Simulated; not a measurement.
# Zn2O2CaAs2, PBE: a self-consistent calculation at fixed positions

Program: an electronic-structure code (development build), plane waves with its own PAW datasets. The cell is a known structure type with other elements put in, at an estimated volume. It was generated, and needn't be a real material.

## Input

Lengths are in Å, energies in eV and positions fractional. Keys for the starting density, mixing and convergence are left out.

```yaml
crystal:
  lattice:
    - [2.666007, 4.617657, 0.0]
    - [-2.666007, 4.617657, 0.0]
    - [0.0, 0.0, 7.895085]
  atoms:
    - { symbol: Zn, position: [0.6667, 0.6666, 0.7] }
    - { symbol: Zn, position: [0.3333, 0.3334, 0.3] }
    - { symbol: O, position: [0.6667, 0.6666, 0.45] }
    - { symbol: O, position: [0.3333, 0.3334, 0.55] }
    - { symbol: Ca, position: [0.0, 0.0, 0.0] }
    - { symbol: As, position: [0.6667, 0.6666, 0.25] }
    - { symbol: As, position: [0.3333, 0.3334, 0.75] }
kpoints:
  mp_grid: { grid: [4, 4, 3], shift: [0.0, 0.0, 0.5] }
magnetization:
  spin_polarized: false
scf:
  occupations: { method: gaussian, width: 0.0112 }
  lower_state_search: "off"
hamiltonian:
  pseudopotentials: { kind: paw }
  xc: pbe
basis:
  ecutwfc: 420
```

## Result

- Free energy: -19298.4308 eV per cell, -2756.9187 eV per atom (its zero depends on the PAW datasets)
- Energy extrapolated to zero smearing: -19298.4304 eV per cell
- Valence electrons: 76
- k-points at the start of the run: 17
- Spin: not polarised

Electrons near each atom are the smooth valence density's integral over a sphere (radii in Å: Zn 1.40, O 0.95, Ca 1.40, As 1.40). The spheres may overlap, only waves up to 11 Å⁻¹ are summed, and the values aren't ionic charges.

| Atom | Electrons |
|---|---|
| Zn 1 | 11.01 |
| Zn 2 | 11.01 |
| O 3 | 5.88 |
| O 4 | 5.88 |
| Ca 5 | 8.21 |
| As 6 | 14.92 |
| As 7 | 14.92 |

Long-wave Fourier components of the smooth valence density, as its integral over the cell times exp(-iG·r), in electrons:

| h k l | d, Å | Re | Im |
|---|---|---|---|
| 0 0 1 | 7.895 | -9.13 | 0.00 |
| 0 1 0 | 4.618 | -20.6 | 0.00 |
| 1 0 0 | 4.618 | -20.5 | 0.00 |
| 1 1 0 | 4.618 | -20.5 | 0.00 |
| 0 1 1 | 3.986 | 21.5 | 0.00 |
| 0 1 -1 | 3.986 | 7.33 | 0.00 |
| 1 0 1 | 3.986 | 21.5 | 0.00 |
| 1 0 -1 | 3.986 | 7.32 | 0.00 |
| 1 1 1 | 3.986 | 7.32 | 0.00 |
| 1 1 -1 | 3.986 | 21.5 | 0.00 |
| 0 0 2 | 3.947 | -23.8 | 0.00 |
| 0 1 2 | 3.001 | 22.7 | 0.00 |
| 0 1 -2 | 3.001 | 14.8 | 0.00 |
| 1 0 2 | 3.001 | 22.7 | 0.00 |

This state isn't known to be the ground state.
